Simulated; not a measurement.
# Au, a composed functional: a self-consistent calculation at fixed positions

Program: an electronic-structure code (development build), plane waves with its own PAW datasets. The system is an isolated atom, molecule or cluster in a periodic box.

## Input

Lengths are in Å, energies in eV and positions fractional. Keys for the starting density, mixing and convergence are left out.

```yaml
crystal:
  lattice:
    - [9.356408, 0.0, 0.0]
    - [0.0, 11.408809, 0.0]
    - [0.0, 0.0, 10.707594]
  atoms:
    - { symbol: Au, position: [0.075067, 0.841605, 0.43646] }
kpoints:
  mp_grid: { grid: [1, 1, 1], shift: [0.0, 0.0, 0.0] }
magnetization:
  spin_polarized: false
scf:
  occupations: { method: cold, width: 0.105 }
  lower_state_search: "off"
hamiltonian:
  pseudopotentials: { kind: paw }
  xc: { exchange: r2scan, correlation: pbesol }
basis:
  ecutwfc: 500
```

## Result

- Free energy: -13173.5697 eV per cell, -13173.5697 eV per atom (its zero depends on the PAW datasets)
- Energy extrapolated to zero smearing: -13173.5582 eV per cell
- Valence electrons: 19
- k-points at the start of the run: 1
- Spin: not polarised

Electrons near each atom are the smooth valence density's integral over a sphere (radii in Å: Au 1.40). The spheres may overlap, only waves up to 11 Å⁻¹ are summed, and the values aren't ionic charges.

| Atom | Electrons |
|---|---|
| Au 1 | 17.60 |

Long-wave Fourier components of the smooth valence density, as its integral over the cell times exp(-iG·r), in electrons:

| h k l | d, Å | Re | Im |
|---|---|---|---|
| 0 1 0 | 11.409 | 9.97 | 15.4 |
| 0 0 1 | 10.708 | -16.8 | -7.08 |
| 1 0 0 | 9.356 | 16.0 | -8.18 |
| 0 1 1 | 7.808 | -3.08 | -17.3 |
| 0 1 -1 | 7.808 | -14.6 | -9.87 |
| 1 1 0 | 7.235 | 15.0 | 8.68 |
| 1 -1 0 | 7.235 | 1.80 | -17.3 |
| 1 0 1 | 7.046 | -17.2 | 1.25 |
| 1 0 -1 | 7.046 | -11.1 | 13.2 |
| 1 1 1 | 5.995 | -10.1 | -13.3 |
| 1 1 -1 | 5.995 | -16.6 | -2.07 |
| 1 -1 1 | 5.995 | -8.05 | 14.6 |
| 1 -1 -1 | 5.995 | 4.86 | 16.0 |
| 0 2 0 | 5.704 | -6.71 | 15.0 |

This state isn't known to be the ground state.
